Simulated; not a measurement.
# ReF6Rb2, r2SCAN: a self-consistent calculation at fixed positions

Program: an electronic-structure code (development build), plane waves with its own PAW datasets. The cell is disordered. It was generated, and needn't be a real material.

## Input

Lengths are in Å, energies in eV and positions fractional. Keys for the starting density, mixing and convergence are left out.

```yaml
crystal:
  lattice:
    - [5.486622, -0.26148, -0.256278]
    - [0.299837, 6.377024, 0.010615]
    - [0.017787, -0.877775, 4.662636]
  atoms:
    - { symbol: Re, position: [0.387199, 0.837198, 0.584217] }
    - { symbol: F, position: [0.00179, 0.85006, 0.732395] }
    - { symbol: F, position: [0.501322, 0.258353, 0.456517] }
    - { symbol: F, position: [0.184495, 0.113693, 0.868557] }
    - { symbol: F, position: [0.665479, 0.088266, 0.777929] }
    - { symbol: F, position: [0.044468, 0.630809, 0.873072] }
    - { symbol: F, position: [0.909539, 0.407539, 0.671208] }
    - { symbol: Rb, position: [0.877578, 0.996123, 0.262931] }
    - { symbol: Rb, position: [0.496623, 0.478292, 0.008629] }
kpoints:
  mp_grid: { grid: [4, 3, 4], shift: [0.0, 0.0, 0.0] }
magnetization:
  spin_polarized: false
scf:
  occupations: { method: fermi_dirac }
  lower_state_search: "off"
hamiltonian:
  pseudopotentials: { kind: paw }
  xc: r2scan
basis:
  ecutwfc: 500
```

## Result

- Free energy: -22281.8737 eV per cell, -2475.7637 eV per atom (its zero depends on the PAW datasets)
- Energy extrapolated to zero smearing: -22281.7300 eV per cell
- Valence electrons: 75
- k-points at the start of the run: 26
- Spin: not polarised

Electrons near each atom are the smooth valence density's integral over a sphere (radii in Å: Re 1.40, F 0.96, Rb 1.40). The spheres may overlap, only waves up to 11 Å⁻¹ are summed, and the values aren't ionic charges.

| Atom | Electrons |
|---|---|
| Re 1 | 12.88 |
| F 2 | 6.66 |
| F 3 | 6.62 |
| F 4 | 6.62 |
| F 5 | 6.63 |
| F 6 | 6.59 |
| F 7 | 6.54 |
| Rb 8 | 7.52 |
| Rb 9 | 7.48 |

Long-wave Fourier components of the smooth valence density, as the integral over the cell of the density times exp(-iG·r), in electrons:

| h k l | d, Å | Re | Im |
|---|---|---|---|
| 0 1 0 | 6.276 | 11.0 | 1.62 |
| 1 0 0 | 5.496 | -0.08 | -1.89 |
| 0 0 1 | 4.662 | -3.93 | 24.8 |
| 1 -1 0 | 4.149 | -7.40 | -7.72 |
| 0 1 -1 | 4.121 | -2.20 | -3.51 |
| 1 1 0 | 4.120 | 8.33 | 5.90 |
| 1 0 -1 | 3.616 | 4.53 | -8.14 |
| 1 0 1 | 3.497 | 12.2 | 6.99 |
| 0 1 1 | 3.452 | -10.4 | 1.45 |
| 1 1 -1 | 3.338 | -3.73 | 9.87 |
| 1 -1 1 | 3.257 | 18.6 | -14.3 |
| 0 2 0 | 3.138 | 2.53 | 4.05 |
| 1 -1 -1 | 2.962 | 6.27 | 13.0 |
| 1 1 1 | 2.886 | 3.74 | 0.40 |

This state isn't known to be the ground state.
